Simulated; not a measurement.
# Na2Ti2F8, PBE: a self-consistent calculation at fixed positions

Program: an electronic-structure code (development build), plane waves with its own PAW datasets. The cell is a known structure type with other elements put in, then strained and with its atoms displaced. It was generated, and needn't be a real material.

## Input

Lengths are in Å, energies in eV and positions fractional. Keys for the starting density, mixing and convergence are left out.

```yaml
crystal:
  lattice:
    - [5.657085, -0.046093, -0.009801]
    - [-0.039311, 4.900976, 0.010112]
    - [-1.767719, 0.025623, 5.440331]
  atoms:
    - { symbol: Na, position: [0.494017, 0.494891, 0.990695] }
    - { symbol: Na, position: [0.510832, 0.990539, 0.487156] }
    - { symbol: Ti, position: [0.987114, 0.519008, 0.485062] }
    - { symbol: Ti, position: [0.984786, 0.973763, 0.993066] }
    - { symbol: F, position: [0.889266, 0.752049, 0.645791] }
    - { symbol: F, position: [0.15907, 0.257149, 0.833538] }
    - { symbol: F, position: [0.124427, 0.227918, 0.342195] }
    - { symbol: F, position: [0.87144, 0.727938, 0.167799] }
    - { symbol: F, position: [0.31623, 0.681025, 0.595824] }
    - { symbol: F, position: [0.714048, 0.14783, 0.893112] }
    - { symbol: F, position: [0.719584, 0.355166, 0.393791] }
    - { symbol: F, position: [0.33172, 0.850403, 0.102012] }
kpoints:
  mp_grid: { grid: [4, 4, 4], shift: [0.0, 0.0, 0.0] }
magnetization:
  spin_polarized: false
scf:
  occupations: { method: fermi_dirac }
  lower_state_search: "off"
hamiltonian:
  pseudopotentials: { kind: paw }
  xc: pbe
basis:
  ecutwfc: 420
```

## Result

- Free energy: -14451.1312 eV per cell, -1204.2609 eV per atom (its zero depends on the PAW datasets)
- Energy extrapolated to zero smearing: -14450.9810 eV per cell
- Valence electrons: 98
- k-points at the start of the run: 36
- Spin: not polarised

Electrons near each atom are the smooth valence density's integral over a sphere (radii in Å: Na 1.40, Ti 1.40, F 0.96). The spheres may overlap, only waves up to 11 Å⁻¹ are summed, and the values aren't ionic charges.

| Atom | Electrons |
|---|---|
| Na 1 | 8.47 |
| Na 2 | 8.50 |
| Ti 3 | 13.27 |
| Ti 4 | 12.28 |
| F 5 | 6.86 |
| F 6 | 6.72 |
| F 7 | 6.74 |
| F 8 | 6.82 |
| F 9 | 6.76 |
| F 10 | 6.82 |
| F 11 | 6.88 |
| F 12 | 6.74 |

Long-wave Fourier components of the smooth valence density, as its integral over the cell times exp(-iG·r), in electrons:

| h k l | d, Å | Re | Im |
|---|---|---|---|
| 0 0 1 | 5.437 | -1.14 | -1.15 |
| 1 0 0 | 5.377 | 12.8 | 1.58 |
| 0 1 0 | 4.901 | 0.77 | 3.67 |
| 1 0 -1 | 4.604 | -3.85 | -0.01 |
| 0 1 1 | 3.648 | 12.1 | -0.48 |
| 1 -1 0 | 3.647 | -1.89 | -1.56 |
| 0 1 -1 | 3.633 | 10.9 | -2.34 |
| 1 1 0 | 3.597 | 0.04 | -0.33 |
| 1 -1 -1 | 3.382 | 33.5 | -1.00 |
| 1 0 1 | 3.340 | -0.31 | -1.41 |
| 1 1 -1 | 3.330 | 33.9 | 0.58 |
| 1 0 -2 | 2.802 | -1.69 | 0.25 |
| 2 0 -1 | 2.777 | -1.74 | 3.42 |
| 1 -1 1 | 2.768 | 16.5 | 3.56 |

This state isn't known to be the ground state.
